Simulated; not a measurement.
# Er2Cl2O4H4, a composed functional: a self-consistent calculation at fixed positions

Program: an electronic-structure code (development build), plane waves with its own PAW datasets. The cell is a known structure type with other elements put in, at an estimated volume. It was generated, and needn't be a real material.

## Input

Lengths are in Å, energies in eV and positions fractional. Keys for the starting density, mixing and convergence are left out.

```yaml
crystal:
  lattice:
    - [6.00450932, 0.0, 0.0]
    - [0.0, 3.65031456, 0.0]
    - [-2.35271817, 0.0, 6.10513859]
  atoms:
    - { symbol: Er, position: [0.3019, 0.25, 0.12583] }
    - { symbol: Er, position: [0.6981, 0.75, 0.87417] }
    - { symbol: Cl, position: [0.2433, 0.75, 0.436] }
    - { symbol: Cl, position: [0.7567, 0.25, 0.564] }
    - { symbol: O, position: [0.0975, 0.75, 0.9151] }
    - { symbol: O, position: [0.9025, 0.25, 0.0849] }
    - { symbol: H, position: [0.1141, 0.75, 0.7757] }
    - { symbol: H, position: [0.8859, 0.25, 0.2243] }
    - { symbol: O, position: [0.5661, 0.75, 0.1631] }
    - { symbol: O, position: [0.4339, 0.25, 0.8369] }
    - { symbol: H, position: [0.6942, 0.75, 0.301] }
    - { symbol: H, position: [0.3058, 0.25, 0.699] }
kpoints:
  mp_grid: { grid: [3, 5, 3], shift: [0.0, 0.0, 0.5] }
magnetization:
  spin_polarized: false
scf:
  occupations: { method: fermi_dirac, width: 0.0808 }
  lower_state_search: "off"
hamiltonian:
  pseudopotentials: { kind: paw }
  xc: { exchange: b88, correlation: lda }
basis:
  ecutwfc: 420
```

## Result

- Free energy: -28981.3279 eV per cell, -2415.1107 eV per atom (its zero depends on the PAW datasets)
- Energy extrapolated to zero smearing: -28980.9287 eV per cell
- Valence electrons: 86
- k-points at the start of the run: 15
- Spin: not polarised

Electrons near each atom are the smooth valence density's integral over a sphere (radii in Å: Er 1.40, Cl 1.28, O 0.95, H 0.66). The spheres may overlap, only waves up to 11 Å⁻¹ are summed, and the values aren't ionic charges.

| Atom | Electrons |
|---|---|
| Er 1 | 19.95 |
| Er 2 | 19.95 |
| Cl 3 | 6.31 |
| Cl 4 | 6.31 |
| O 5 | 5.93 |
| O 6 | 5.93 |
| H 7 | 1.10 |
| H 8 | 1.10 |
| O 9 | 5.93 |
| O 10 | 5.93 |
| H 11 | 1.11 |
| H 12 | 1.11 |

Long-wave Fourier components of the smooth valence density, as its integral over the cell times exp(-iG·r), in electrons:

| h k l | d, Å | Re | Im |
|---|---|---|---|
| 0 0 1 | 6.105 | 31.6 | 0.00 |
| 1 0 0 | 5.603 | -12.1 | 0.00 |
| 1 0 -1 | 5.153 | 14.1 | 0.00 |
| 1 0 1 | 3.542 | -21.7 | 0.00 |
| 1 0 -2 | 3.209 | 22.7 | 0.00 |
| 0 1 1 | 3.133 | -14.9 | 0.00 |
| 0 1 -1 | 3.133 | 14.9 | 0.00 |
| 1 1 0 | 3.058 | -19.1 | 0.00 |
| 1 -1 0 | 3.058 | 19.1 | 0.00 |
| 0 0 2 | 3.053 | 3.19 | 0.00 |
| 2 0 -1 | 2.985 | -14.7 | 0.00 |
| 1 1 -1 | 2.979 | -17.4 | 0.00 |
| 1 -1 -1 | 2.979 | 17.4 | 0.00 |
| 2 0 0 | 2.801 | -20.1 | 0.00 |

This state isn't known to be the ground state.
